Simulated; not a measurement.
# Cl2Eu2O4H4, r2SCAN: a self-consistent calculation at fixed positions

Program: an electronic-structure code (development build), plane waves with its own PAW datasets. The cell is a crystal's, with a point defect. It was generated, and needn't be a real material.

## Input

Lengths are in Å, energies in eV and positions fractional. Keys for the starting density, mixing and convergence are left out.

```yaml
crystal:
  lattice:
    - [6.153157, 0.016311, 0.032511]
    - [0.010014, 3.856997, -0.033829]
    - [-2.492582, -0.062504, 6.37551]
  atoms:
    - { symbol: Cl, position: [0.304212, 0.250427, 0.114548] }
    - { symbol: Eu, position: [0.687945, 0.752777, 0.862913] }
    - { symbol: Cl, position: [0.253916, 0.745213, 0.440039] }
    - { symbol: Eu, position: [0.746403, 0.256923, 0.563644] }
    - { symbol: O, position: [0.09593, 0.764612, 0.91405] }
    - { symbol: O, position: [0.908745, 0.271606, 0.095007] }
    - { symbol: O, position: [0.567901, 0.740841, 0.169315] }
    - { symbol: O, position: [0.436978, 0.238496, 0.834545] }
    - { symbol: H, position: [0.063905, 0.74681, 0.765325] }
    - { symbol: H, position: [0.929523, 0.265192, 0.224312] }
    - { symbol: H, position: [0.676069, 0.766129, 0.304239] }
    - { symbol: H, position: [0.325966, 0.243002, 0.703451] }
kpoints:
  mp_grid: { grid: [3, 5, 3], shift: [0.5, 0.5, 0.0] }
magnetization:
  spin_polarized: false
scf:
  occupations: { method: fermi_dirac }
  lower_state_search: standard
hamiltonian:
  pseudopotentials: { kind: paw }
  xc: r2scan
basis:
  ecutwfc: 500
```

## Result

- Free energy: -22049.7878 eV per cell, -1837.4823 eV per atom (its zero depends on the PAW datasets)
- Energy extrapolated to zero smearing: -22049.6339 eV per cell
- Valence electrons: 76
- k-points at the start of the run: 23
- Spin: not polarised

Electrons near each atom are the smooth valence density's integral over a sphere (radii in Å: Cl 1.28, Eu 1.40, O 0.95, H 0.66). The spheres may overlap, only waves up to 11 Å⁻¹ are summed, and the values aren't ionic charges.

| Atom | Electrons |
|---|---|
| Cl 1 | 5.97 |
| Eu 2 | 14.76 |
| Cl 3 | 6.17 |
| Eu 4 | 14.77 |
| O 5 | 5.74 |
| O 6 | 5.90 |
| O 7 | 5.77 |
| O 8 | 5.88 |
| H 9 | 1.09 |
| H 10 | 1.43 |
| H 11 | 1.20 |
| H 12 | 1.22 |

Long-wave Fourier components of the smooth valence density, as its integral over the cell times exp(-iG·r), in electrons:

| h k l | d, Å | Re | Im |
|---|---|---|---|
| 0 0 1 | 6.388 | 10.1 | 10.0 |
| 1 0 0 | 5.743 | -8.00 | 15.5 |
| 1 0 -1 | 5.326 | 10.2 | -0.09 |
| 0 1 0 | 3.857 | -0.60 | 0.32 |
| 1 0 1 | 3.666 | -9.23 | -5.21 |
| 1 0 -2 | 3.349 | 2.55 | 5.00 |
| 0 1 -1 | 3.327 | 2.42 | 8.37 |
| 0 1 1 | 3.276 | -1.43 | 10.6 |
| 1 -1 0 | 3.204 | -2.31 | 1.31 |
| 1 1 0 | 3.199 | 1.48 | -3.27 |
| 0 0 2 | 3.194 | 5.84 | 1.34 |
| 1 1 -1 | 3.144 | -9.24 | 0.43 |
| 1 -1 -1 | 3.104 | 8.43 | -0.82 |
| 2 0 -1 | 3.062 | 6.70 | 3.36 |

This state isn't known to be the ground state.
